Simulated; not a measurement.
# Sn2S2Ni3, a composed functional: a self-consistent calculation at fixed positions

Program: an electronic-structure code (development build), plane waves with its own PAW datasets. The cell is strained, with displaced atoms. It was generated, and needn't be a real material.

## Input

Lengths are in Å, energies in eV and positions fractional. Keys for the starting density, mixing and convergence are left out.

```yaml
crystal:
  lattice:
    - [2.76714, 1.612209, 4.476844]
    - [-2.770579, 1.610599, 4.479558]
    - [-0.003114, -3.278071, 4.498018]
  atoms:
    - { symbol: Sn, position: [0.4883, 0.501294, 0.525422] }
    - { symbol: S, position: [0.224563, 0.236323, 0.207366] }
    - { symbol: S, position: [0.812462, 0.7648, 0.78584] }
    - { symbol: Ni, position: [0.523426, 0.483404, 0.002204] }
    - { symbol: Ni, position: [0.974697, 0.520515, 0.497239] }
    - { symbol: Ni, position: [0.496773, 0.996744, 0.498289] }
    - { symbol: Sn, position: [0.982937, 0.030015, 0.010117] }
kpoints:
  mp_grid: { grid: [2, 2, 2], shift: [0, 0, 0] }
magnetization:
  spin_polarized: false
scf:
  occupations: { method: fermi_dirac, width: 0.0195 }
hamiltonian:
  pseudopotentials: { kind: paw }
  xc:
    exchange: pbe
    correlation: pbe
    exx: { coeff: 0.23, omega: 0.176 }
basis:
  ecutwfc: 420
```

## Result

The hybrid ran on the mesh above. Its free energy and density were then corrected to a 4×4×4 mesh, by adding the change that a PBE run showed between the two meshes.

- Free energy: -31377.1896 eV per cell, -4482.4557 eV per atom (its zero depends on the PAW datasets)
- Valence electrons: 94
- k-points at the start of the run: 8
- Spin: not polarised

Electrons near each atom are the smooth valence density's integral over a sphere (radii in Å: Sn 1.40, S 1.32, Ni 1.38). The spheres may overlap, only waves up to 11 Å⁻¹ are summed, and the values aren't ionic charges.

| Atom | Electrons |
|---|---|
| Sn 1 | 12.12 |
| S 2 | 5.47 |
| S 3 | 5.41 |
| Ni 4 | 17.93 |
| Ni 5 | 17.92 |
| Ni 6 | 17.77 |
| Sn 7 | 12.13 |

Long-wave Fourier components of the smooth valence density, as its integral over the cell times exp(-iG·r), in electrons:

| h k l | d, Å | Re | Im |
|---|---|---|---|
| 0 0 1 | 4.607 | -13.7 | 0.40 |
| 0 1 0 | 4.531 | -15.0 | -1.19 |
| 1 0 0 | 4.530 | -13.6 | 4.62 |
| 1 1 1 | 4.485 | 42.4 | 0.62 |
| 1 1 0 | 3.940 | -2.40 | -1.07 |
| 0 1 1 | 3.927 | -2.93 | -7.76 |
| 1 0 1 | 3.923 | -1.54 | 0.45 |
| 1 0 -1 | 2.810 | 6.48 | 2.44 |
| 0 1 -1 | 2.808 | 6.32 | -3.55 |
| 1 1 2 | 2.782 | 4.50 | -6.33 |
| 1 -1 0 | 2.769 | 6.01 | -4.76 |
| 1 2 1 | 2.754 | 4.81 | -2.22 |
| 2 1 1 | 2.752 | 4.59 | 3.37 |
| 1 1 -1 | 2.402 | 36.6 | -1.51 |

This state isn't known to be the ground state.
